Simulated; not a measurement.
# EuCo2As2P, r2SCAN: a self-consistent calculation at fixed positions

Program: an electronic-structure code (development build), plane waves with its own PAW datasets. The cell is a crystal's, with a point defect. It was generated, and needn't be a real material.

## Input

Lengths are in Å, energies in eV and positions fractional. Keys for the starting density, mixing and convergence are left out.

```yaml
crystal:
  lattice:
    - [-0.040603, 4.229379, 0.036733]
    - [4.227026, -0.040603, 0.000965]
    - [2.091797, 2.040573, -6.007596]
  atoms:
    - { symbol: Eu, position: [0.981578, 0.993279, 0.001149] }
    - { symbol: Co, position: [0.739044, 0.248867, 0.492838] }
    - { symbol: Co, position: [0.225474, 0.76097, 0.507191] }
    - { symbol: As, position: [0.362618, 0.364969, 0.278086] }
    - { symbol: As, position: [0.645589, 0.644321, 0.728117] }
    - { symbol: P, position: [0.157106, 0.192144, 0.572379] }
kpoints:
  mp_grid: { grid: [5, 5, 3], shift: [0.5, 0.0, 0.0] }
magnetization:
  spin_polarized: false
scf:
  occupations: { method: gaussian, width: 0.024 }
  lower_state_search: standard
hamiltonian:
  pseudopotentials: { kind: paw }
  xc: r2scan
basis:
  ecutwfc: 500
```

## Result

- Free energy: -29522.1318 eV per cell, -4920.3553 eV per atom (its zero depends on the PAW datasets)
- Energy extrapolated to zero smearing: -29522.1311 eV per cell
- Valence electrons: 86
- k-points at the start of the run: 38
- Spin: not polarised

Electrons near each atom are the smooth valence density's integral over a sphere (radii in Å: Eu 1.40, Co 1.39, As 1.40, P 1.39). The spheres may overlap, only waves up to 11 Å⁻¹ are summed, and the values aren't ionic charges.

| Atom | Electrons |
|---|---|
| Eu 1 | 14.74 |
| Co 2 | 17.21 |
| Co 3 | 17.21 |
| As 4 | 14.98 |
| As 5 | 14.13 |
| P 6 | 6.85 |

Long-wave Fourier components of the smooth valence density, as its integral over the cell times exp(-iG·r), in electrons:

| h k l | d, Å | Re | Im |
|---|---|---|---|
| 0 0 1 | 6.026 | -24.7 | 1.79 |
| 1 0 0 | 4.012 | -0.24 | -0.52 |
| 0 1 0 | 3.989 | -1.08 | -1.78 |
| 0 1 1 | 3.987 | -5.80 | 4.13 |
| 1 0 1 | 3.968 | -4.26 | 4.85 |
| 1 -1 0 | 3.018 | 6.65 | -2.42 |
| 0 0 2 | 3.013 | 16.7 | -0.87 |
| 1 1 1 | 2.961 | 5.83 | -1.19 |
| 1 0 -1 | 2.938 | 22.7 | 1.61 |
| 0 1 -1 | 2.913 | 25.1 | 1.40 |
| 0 1 2 | 2.911 | 28.3 | -2.36 |
| 1 0 2 | 2.887 | 23.9 | -1.74 |
| 1 -1 -1 | 2.712 | 28.0 | 3.16 |
| 1 -1 1 | 2.686 | 28.2 | 4.29 |

This state isn't known to be the ground state.
